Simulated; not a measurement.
# LaHg2, r2SCAN: a self-consistent calculation at fixed positions

Program: an electronic-structure code (development build), plane waves with its own PAW datasets. The cell is a known structure type with other elements put in, at an estimated volume. It was generated, and needn't be a real material.

## Input

Lengths are in Å, energies in eV and positions fractional. Keys for the starting density, mixing and convergence are left out.

```yaml
crystal:
  lattice:
    - [2.440282, 4.226688, 0.0]
    - [-2.440282, 4.226688, 0.0]
    - [0.0, 0.0, 3.519842]
  atoms:
    - { symbol: La, position: [0.0, 0.0, 0.0] }
    - { symbol: Hg, position: [0.3333, 0.3334, 0.5] }
    - { symbol: Hg, position: [0.6666, 0.6667, 0.5] }
kpoints:
  mp_grid: { grid: [4, 4, 5], shift: [0.0, 0.0, 0.5] }
magnetization:
  spin_polarized: false
scf:
  occupations: { method: fermi_dirac, width: 0.0618 }
  lower_state_search: "off"
hamiltonian:
  pseudopotentials: { kind: paw }
  xc: r2scan
basis:
  ecutwfc: 500
```

## Result

- Free energy: -33921.9227 eV per cell, -11307.3076 eV per atom (its zero depends on the PAW datasets)
- Energy extrapolated to zero smearing: -33921.9097 eV per cell
- Valence electrons: 51
- k-points at the start of the run: 21
- Spin: not polarised

Electrons near each atom are the smooth valence density's integral over a sphere (radii in Å: La 1.40, Hg 1.40). The spheres may overlap, only waves up to 11 Å⁻¹ are summed, and the values aren't ionic charges.

| Atom | Electrons |
|---|---|
| La 1 | 8.22 |
| Hg 2 | 18.78 |
| Hg 3 | 18.78 |

Long-wave Fourier components of the smooth valence density, as its integral over the cell times exp(-iG·r), in electrons:

| h k l | d, Å | Re | Im |
|---|---|---|---|
| 0 1 0 | 4.227 | -9.35 | 0.00 |
| 1 0 0 | 4.227 | -9.35 | 0.00 |
| 1 1 0 | 4.227 | -9.34 | 0.00 |
| 0 0 1 | 3.520 | -23.2 | 0.00 |
| 0 1 1 | 2.705 | 14.6 | 0.00 |
| 0 1 -1 | 2.705 | 14.6 | 0.00 |
| 1 0 1 | 2.705 | 14.6 | 0.00 |
| 1 0 -1 | 2.705 | 14.6 | 0.00 |
| 1 1 1 | 2.705 | 14.6 | 0.00 |
| 1 1 -1 | 2.705 | 14.6 | 0.00 |
| 1 -1 0 | 2.440 | 22.8 | 0.01 |
| 1 2 0 | 2.440 | 22.8 | -0.01 |
| 2 1 0 | 2.440 | 22.8 | 0.01 |
| 0 2 0 | 2.113 | -6.67 | 0.01 |

This state isn't known to be the ground state.
